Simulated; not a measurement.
# Ru4Pd2, PBEsol: a self-consistent calculation at fixed positions

Program: an electronic-structure code (development build), plane waves with its own PAW datasets. The cell is a known structure type with other elements put in, at an estimated volume. It was generated, and needn't be a real material.

## Input

Lengths are in Å, energies in eV and positions fractional. Keys for the starting density, mixing and convergence are left out.

```yaml
crystal:
  lattice:
    - [0.0, 0.0, 4.963715]
    - [3.054497, -3.054497, 2.481858]
    - [3.054497, 3.054497, -2.481858]
  atoms:
    - { symbol: Ru, position: [0.6635, 0.5, 0.827] }
    - { symbol: Ru, position: [0.1635, 0.173, 0.5] }
    - { symbol: Ru, position: [0.3365, 0.5, 0.173] }
    - { symbol: Ru, position: [0.8365, 0.827, 0.5] }
    - { symbol: Pd, position: [0.25, 0.0, 0.0] }
    - { symbol: Pd, position: [0.75, 0.0, 0.0] }
kpoints:
  mp_grid: { grid: [5, 4, 4], shift: [0.5, 0.5, 0.5] }
magnetization:
  spin_polarized: false
scf:
  occupations: { method: gaussian, width: 0.0189 }
  lower_state_search: "off"
hamiltonian:
  pseudopotentials: { kind: paw }
  xc: pbesol
basis:
  ecutwfc: 420
```

## Result

- Free energy: -37073.9413 eV per cell, -6178.9902 eV per atom (its zero depends on the PAW datasets)
- Energy extrapolated to zero smearing: -37073.9408 eV per cell
- Valence electrons: 100
- k-points at the start of the run: 26
- Spin: not polarised

Electrons near each atom are the smooth valence density's integral over a sphere (radii in Å: Ru 1.40, Pd 1.40). The spheres may overlap, only waves up to 11 Å⁻¹ are summed, and the values aren't ionic charges.

| Atom | Electrons |
|---|---|
| Ru 1 | 14.95 |
| Ru 2 | 14.95 |
| Ru 3 | 14.95 |
| Ru 4 | 14.95 |
| Pd 5 | 17.87 |
| Pd 6 | 17.87 |

Long-wave Fourier components of the smooth valence density, as its integral over the cell times exp(-iG·r), in electrons:

| h k l | d, Å | Re | Im |
|---|---|---|---|
| 0 0 1 | 4.320 | 15.5 | 0.00 |
| 0 1 0 | 4.320 | 15.5 | 0.00 |
| 0 1 1 | 3.054 | 5.31 | 0.00 |
| 0 1 -1 | 3.054 | 5.31 | 0.00 |
| 2 1 -1 | 2.482 | 11.9 | 0.00 |
| 1 1 1 | 2.393 | 22.6 | 0.00 |
| 1 -1 -1 | 2.393 | -22.6 | 0.00 |
| 1 0 1 | 2.393 | -22.6 | 0.00 |
| 1 0 -2 | 2.393 | 22.6 | 0.00 |
| 1 1 -2 | 2.393 | -22.6 | 0.00 |
| 1 2 0 | 2.393 | -22.6 | 0.00 |
| 1 2 -1 | 2.393 | 22.6 | 0.00 |
| 1 -1 0 | 2.393 | 22.6 | 0.00 |
| 0 0 2 | 2.160 | 22.1 | 0.00 |

This state isn't known to be the ground state.
